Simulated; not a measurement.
# Sm4Se6, a composed functional: a self-consistent calculation at fixed positions

Program: an electronic-structure code (development build), plane waves with its own PAW datasets. The cell is a known structure type with other elements put in, then strained and with its atoms displaced. It was generated, and needn't be a real material.

## Input

Lengths are in Å, energies in eV and positions fractional. Keys for the starting density, mixing and convergence are left out.

```yaml
crystal:
  lattice:
    - [4.111793, 0.011911, -0.008232]
    - [2.036375, -6.822242, -0.022655]
    - [0.020404, -0.028037, -10.252288]
  atoms:
    - { symbol: Sm, position: [0.734345, 0.493893, 0.752979] }
    - { symbol: Sm, position: [0.240405, 0.51637, 0.242984] }
    - { symbol: Se, position: [0.367541, 0.307889, 0.938756] }
    - { symbol: Se, position: [0.659879, 0.689997, 0.430976] }
    - { symbol: Se, position: [0.606805, 0.719896, 0.070159] }
    - { symbol: Se, position: [0.355567, 0.294035, 0.556568] }
    - { symbol: Se, position: [0.117567, 0.822842, 0.743993] }
    - { symbol: Se, position: [0.93045, 0.180217, 0.242669] }
    - { symbol: Sm, position: [0.987563, 0.992071, 0.003801] }
    - { symbol: Sm, position: [0.018595, 0.987949, 0.493223] }
kpoints:
  mp_grid: { grid: [5, 3, 2], shift: [0.0, 0.5, 0.5] }
magnetization:
  spin_polarized: false
scf:
  occupations: { method: fermi_dirac }
  lower_state_search: "off"
hamiltonian:
  pseudopotentials: { kind: paw }
  xc:
    exchange: { pbe: { weight: 1.0, kappa: 0.79, mu: 0.1645 } }
    correlation: { pbe: { weight: 1.0, beta: 0.0751 } }
basis:
  ecutwfc: 420
```

## Result

- Free energy: -65336.0115 eV per cell, -6533.6012 eV per atom (its zero depends on the PAW datasets)
- Energy extrapolated to zero smearing: -65334.3703 eV per cell
- Valence electrons: 160
- k-points at the start of the run: 15
- Spin: not polarised

Electrons near each atom are the smooth valence density's integral over a sphere (radii in Å: Sm 1.40, Se 1.40). The spheres may overlap, only waves up to 11 Å⁻¹ are summed, and the values aren't ionic charges.

| Atom | Electrons |
|---|---|
| Sm 1 | 13.55 |
| Sm 2 | 13.57 |
| Se 3 | 14.98 |
| Se 4 | 15.00 |
| Se 5 | 15.05 |
| Se 6 | 14.94 |
| Se 7 | 15.04 |
| Se 8 | 15.04 |
| Sm 9 | 13.67 |
| Sm 10 | 13.64 |

Long-wave Fourier components of the smooth valence density, as the integral over the cell of the density times exp(-iG·r), in electrons:

| h k l | d, Å | Re | Im |
|---|---|---|---|
| 0 0 1 | 10.252 | 0.85 | -2.88 |
| 0 1 0 | 6.828 | -4.60 | 2.68 |
| 0 1 1 | 5.697 | -1.96 | -0.81 |
| 0 1 -1 | 5.669 | 3.07 | 0.36 |
| 0 0 2 | 5.126 | 10.6 | -2.03 |
| 0 1 2 | 4.110 | 22.9 | -4.14 |
| 0 1 -2 | 4.089 | 21.2 | 1.16 |
| 1 0 0 | 3.943 | 8.63 | -4.43 |
| 1 1 0 | 3.931 | 18.2 | -2.40 |
| 1 0 1 | 3.683 | 4.42 | -2.79 |
| 1 0 -1 | 3.678 | -10.6 | 3.67 |
| 1 1 1 | 3.677 | -5.42 | 4.65 |
| 1 1 -1 | 3.664 | 11.5 | -1.65 |
| 0 0 3 | 3.417 | -3.23 | -3.76 |

This state isn't known to be the ground state. Spin polarisation was switched off, and a magnetic state may lie much lower.
